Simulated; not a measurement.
# Ta2Ge4, r2SCAN: a self-consistent calculation at fixed positions

Program: an electronic-structure code (development build), plane waves with its own PAW datasets. The cell is a known structure type with other elements put in, at an estimated volume. It was generated, and needn't be a real material.

## Input

Lengths are in Å, energies in eV and positions fractional. Keys for the starting density, mixing and convergence are left out.

```yaml
crystal:
  lattice:
    - [3.882385, 0.0, 0.0]
    - [1.941192, -7.174184, 0.0]
    - [0.0, 0.0, -3.81123]
  atoms:
    - { symbol: Ta, position: [0.104, 0.792, 0.75] }
    - { symbol: Ta, position: [0.896, 0.208, 0.25] }
    - { symbol: Ge, position: [0.435, 0.13, 0.75] }
    - { symbol: Ge, position: [0.565, 0.87, 0.25] }
    - { symbol: Ge, position: [0.75, 0.5, 0.75] }
    - { symbol: Ge, position: [0.25, 0.5, 0.25] }
kpoints:
  mp_grid: { grid: [5, 3, 5], shift: [0.0, 0.5, 0.5] }
magnetization:
  spin_polarized: false
scf:
  occupations: { method: fermi_dirac, width: 0.0197 }
  lower_state_search: "off"
hamiltonian:
  pseudopotentials: { kind: paw }
  xc: r2scan
basis:
  ecutwfc: 500
```

## Result

- Free energy: -37099.8567 eV per cell, -6183.3095 eV per atom (its zero depends on the PAW datasets)
- Energy extrapolated to zero smearing: -37099.8545 eV per cell
- Valence electrons: 82
- k-points at the start of the run: 24
- Spin: not polarised

Electrons near each atom are the smooth valence density's integral over a sphere (radii in Å: Ta 1.40, Ge 1.40). The spheres may overlap, only waves up to 11 Å⁻¹ are summed, and the values aren't ionic charges.

| Atom | Electrons |
|---|---|
| Ta 1 | 11.06 |
| Ta 2 | 11.06 |
| Ge 3 | 13.12 |
| Ge 4 | 13.12 |
| Ge 5 | 13.07 |
| Ge 6 | 13.07 |

Long-wave Fourier components of the smooth valence density, as the integral over the cell of the density times exp(-iG·r), in electrons:

| h k l | d, Å | Re | Im |
|---|---|---|---|
| 0 1 0 | 7.174 | -2.30 | 0.00 |
| 1 0 0 | 3.748 | -6.87 | 0.00 |
| 1 1 0 | 3.748 | -6.87 | 0.00 |
| 0 2 0 | 3.587 | 6.26 | 0.00 |
| 0 1 1 | 3.366 | 0.69 | 0.00 |
| 0 1 -1 | 3.366 | -0.69 | 0.00 |
| 1 2 0 | 3.014 | -11.6 | 0.00 |
| 1 -1 0 | 3.014 | -11.6 | 0.00 |
| 1 0 1 | 2.672 | -4.06 | 0.00 |
| 1 0 -1 | 2.672 | 4.06 | 0.00 |
| 1 1 1 | 2.672 | 4.06 | 0.00 |
| 1 1 -1 | 2.672 | -4.06 | 0.00 |
| 0 2 1 | 2.612 | 12.4 | 0.00 |
| 0 2 -1 | 2.612 | -12.4 | 0.00 |

This state isn't known to be the ground state.
